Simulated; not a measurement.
# S2Th, r2SCAN: a self-consistent calculation at fixed positions

Program: an electronic-structure code (development build), plane waves with its own PAW datasets. The cell is a known structure type with other elements put in, then strained and with its atoms displaced. It was generated, and needn't be a real material.

## Input

Lengths are in Å, energies in eV and positions fractional. Keys for the starting density, mixing and convergence are left out.

```yaml
crystal:
  lattice:
    - [0.125906, 3.259451, 3.181957]
    - [3.239469, 0.114571, 3.193292]
    - [3.235653, 3.26697, 0.118387]
  atoms:
    - { symbol: S, position: [0.228934, 0.192864, 0.320432] }
    - { symbol: S, position: [0.772073, 0.800395, 0.761513] }
    - { symbol: Th, position: [0.997811, 0.957668, 0.009036] }
kpoints:
  mp_grid: { grid: [5, 5, 5], shift: [0.0, 0.0, 0.5] }
magnetization:
  spin_polarized: false
scf:
  occupations: { method: gaussian, width: 0.0305 }
  lower_state_search: "off"
hamiltonian:
  pseudopotentials: { kind: paw }
  xc: r2scan
basis:
  ecutwfc: 500
```

## Result

- Free energy: -15061.0855 eV per cell, -5020.3618 eV per atom (its zero depends on the PAW datasets)
- Energy extrapolated to zero smearing: -15061.0855 eV per cell
- Valence electrons: 24
- k-points at the start of the run: 63
- Spin: not polarised

Electrons near each atom are the smooth valence density's integral over a sphere (radii in Å: S 1.32, Th 1.40). The spheres may overlap, only waves up to 11 Å⁻¹ are summed, and the values aren't ionic charges.

| Atom | Electrons |
|---|---|
| S 1 | 5.72 |
| S 2 | 5.74 |
| Th 3 | 8.80 |

Long-wave Fourier components of the smooth valence density, as its integral over the cell times exp(-iG·r), in electrons:

| h k l | d, Å | Re | Im |
|---|---|---|---|
| 1 1 1 | 3.798 | 3.53 | 1.76 |
| 0 1 0 | 3.621 | 7.49 | 1.46 |
| 0 0 1 | 3.612 | 4.07 | 0.02 |
| 1 0 0 | 3.602 | 6.24 | 0.07 |
| 1 0 1 | 3.203 | -1.46 | 1.44 |
| 0 1 1 | 3.171 | -1.52 | 2.37 |
| 1 1 0 | 3.125 | -1.20 | 1.11 |
| 1 1 2 | 2.296 | 4.29 | -1.10 |
| 2 1 1 | 2.274 | 4.27 | -0.18 |
| 1 2 1 | 2.272 | 3.90 | 0.39 |
| 1 -1 0 | 2.213 | 4.21 | -0.49 |
| 0 1 -1 | 2.201 | 3.68 | 1.11 |
| 1 0 -1 | 2.182 | 3.81 | 0.69 |
| 2 1 2 | 1.971 | 1.13 | -0.03 |

This state isn't known to be the ground state.
